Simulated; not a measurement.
# Ta2O5, r2SCAN: a self-consistent calculation at fixed positions

Program: an electronic-structure code (development build), plane waves with its own PAW datasets. The cell matches entry 2102124 of the Crystallography Open Database, at 1.000 times its volume per atom.

## Input

Lengths are in Å, energies in eV and positions fractional. Keys for the starting density, mixing and convergence are left out.

```yaml
crystal:
  lattice:
    - [2.6126, 2.34955, 0.0]
    - [2.6126, -2.34955, 0.0]
    - [1.82822, 0.0, -5.56057]
  atoms:
    - { symbol: Ta, position: [0.2172, 0.2172, 0.7304] }
    - { symbol: Ta, position: [0.7828, 0.7828, 0.2696] }
    - { symbol: O, position: [0.353, 0.025, 0.066] }
    - { symbol: O, position: [0.975, 0.647, 0.934] }
    - { symbol: O, position: [0.771, 0.409, 0.677] }
    - { symbol: O, position: [0.591, 0.229, 0.323] }
    - { symbol: O, position: [0.201, 0.799, 0.5] }
kpoints:
  mp_grid: { grid: [5, 5, 3], shift: [0.5, 0.5, 0.5] }
magnetization:
  spin_polarized: false
scf:
  occupations: { method: fermi_dirac }
  lower_state_search: "off"
hamiltonian:
  pseudopotentials: { kind: paw }
  xc: r2scan
basis:
  ecutwfc: 500
```

## Result

- Free energy: -22733.5896 eV per cell, -3247.6557 eV per atom (its zero depends on the PAW datasets)
- Energy extrapolated to zero smearing: -22733.5891 eV per cell
- Valence electrons: 56
- k-points at the start of the run: 24
- Spin: not polarised

Electrons near each atom are the smooth valence density's integral over a sphere (radii in Å: Ta 1.40, O 0.95). The spheres may overlap, only waves up to 11 Å⁻¹ are summed, and the values aren't ionic charges.

| Atom | Electrons |
|---|---|
| Ta 1 | 11.97 |
| Ta 2 | 11.97 |
| O 3 | 5.79 |
| O 4 | 5.79 |
| O 5 | 6.04 |
| O 6 | 6.04 |
| O 7 | 5.85 |

Long-wave Fourier components of the smooth valence density, as its integral over the cell times exp(-iG·r), in electrons:

| h k l | d, Å | Re | Im |
|---|---|---|---|
| 0 0 1 | 5.561 | -2.66 | 0.00 |
| 0 1 0 | 3.413 | 2.87 | 0.33 |
| 1 0 0 | 3.413 | 2.87 | -0.33 |
| 0 1 1 | 3.235 | 11.0 | -5.66 |
| 1 0 1 | 3.235 | 11.0 | 5.66 |
| 0 0 2 | 2.780 | -6.44 | 0.00 |
| 0 1 -1 | 2.665 | -6.37 | 7.72 |
| 1 0 -1 | 2.665 | -6.37 | -7.72 |
| 1 1 1 | 2.587 | -1.29 | 0.00 |
| 1 1 0 | 2.482 | -7.53 | 0.00 |
| 0 1 2 | 2.425 | -1.93 | 7.61 |
| 1 0 2 | 2.425 | -1.93 | -7.61 |
| 1 -1 0 | 2.350 | -2.07 | -14.4 |
| 1 1 2 | 2.229 | -3.65 | 0.00 |

This state isn't known to be the ground state.
